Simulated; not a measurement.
# LuLi2O4, a composed functional: a self-consistent calculation at fixed positions

Program: an electronic-structure code (development build), plane waves with its own PAW datasets. The cell is a known structure type with other elements put in, at an estimated volume. It was generated, and needn't be a real material.

## Input

Lengths are in Å, energies in eV and positions fractional. Keys for the starting density, mixing and convergence are left out.

```yaml
crystal:
  lattice:
    - [3.417118, 0.0, 0.0]
    - [-1.708559, 2.959314, 0.0]
    - [0.0, -1.972872, 8.369157]
  atoms:
    - { symbol: Lu, position: [0.0, 0.0, 0.0] }
    - { symbol: Li, position: [0.21518, 0.43036, 0.64554] }
    - { symbol: Li, position: [0.78482, 0.56964, 0.35446] }
    - { symbol: O, position: [0.1281, 0.2562, 0.3843] }
    - { symbol: O, position: [0.8719, 0.7438, 0.6157] }
    - { symbol: O, position: [0.2926, 0.5852, 0.8778] }
    - { symbol: O, position: [0.7074, 0.4148, 0.1222] }
kpoints:
  mp_grid: { grid: [6, 6, 2], shift: [0.0, 0.5, 0.0] }
magnetization:
  spin_polarized: false
scf:
  occupations: { method: fermi_dirac }
  lower_state_search: "off"
hamiltonian:
  pseudopotentials: { kind: paw }
  xc:
    exchange: { pbe: { weight: 1.0, kappa: 1.056, mu: 0.2659 } }
    correlation: lyp
basis:
  ecutwfc: 420
```

## Result

- Free energy: -17497.2426 eV per cell, -2499.6061 eV per atom (its zero depends on the PAW datasets)
- Energy extrapolated to zero smearing: -17497.0875 eV per cell
- Valence electrons: 55
- k-points at the start of the run: 24
- Spin: not polarised

Electrons near each atom are the smooth valence density's integral over a sphere (radii in Å: Lu 1.40, Li 1.40, O 0.95). The spheres may overlap, only waves up to 11 Å⁻¹ are summed, and the values aren't ionic charges.

| Atom | Electrons |
|---|---|
| Lu 1 | 23.10 |
| Li 2 | 3.58 |
| Li 3 | 3.58 |
| O 4 | 5.36 |
| O 5 | 5.36 |
| O 6 | 5.69 |
| O 7 | 5.69 |

Long-wave Fourier components of the smooth valence density, as its integral over the cell times exp(-iG·r), in electrons:

| h k l | d, Å | Re | Im |
|---|---|---|---|
| 0 0 1 | 8.369 | 19.8 | 0.00 |
| 0 0 2 | 4.185 | 20.5 | 0.00 |
| 1 0 0 | 2.939 | 21.4 | 0.00 |
| 0 1 -1 | 2.939 | 21.4 | 0.00 |
| 1 -1 0 | 2.939 | 21.4 | 0.00 |
| 0 1 0 | 2.880 | 5.49 | 0.00 |
| 1 0 -1 | 2.880 | 5.48 | 0.00 |
| 1 -1 1 | 2.880 | 5.48 | 0.00 |
| 0 0 3 | 2.790 | 19.0 | 0.00 |
| 1 0 1 | 2.677 | 14.3 | 0.00 |
| 1 -1 -1 | 2.677 | 14.3 | 0.00 |
| 0 1 -2 | 2.677 | 14.3 | 0.00 |
| 1 0 -2 | 2.550 | 5.82 | 0.00 |
| 1 -1 2 | 2.550 | 5.82 | 0.00 |

This state isn't known to be the ground state.
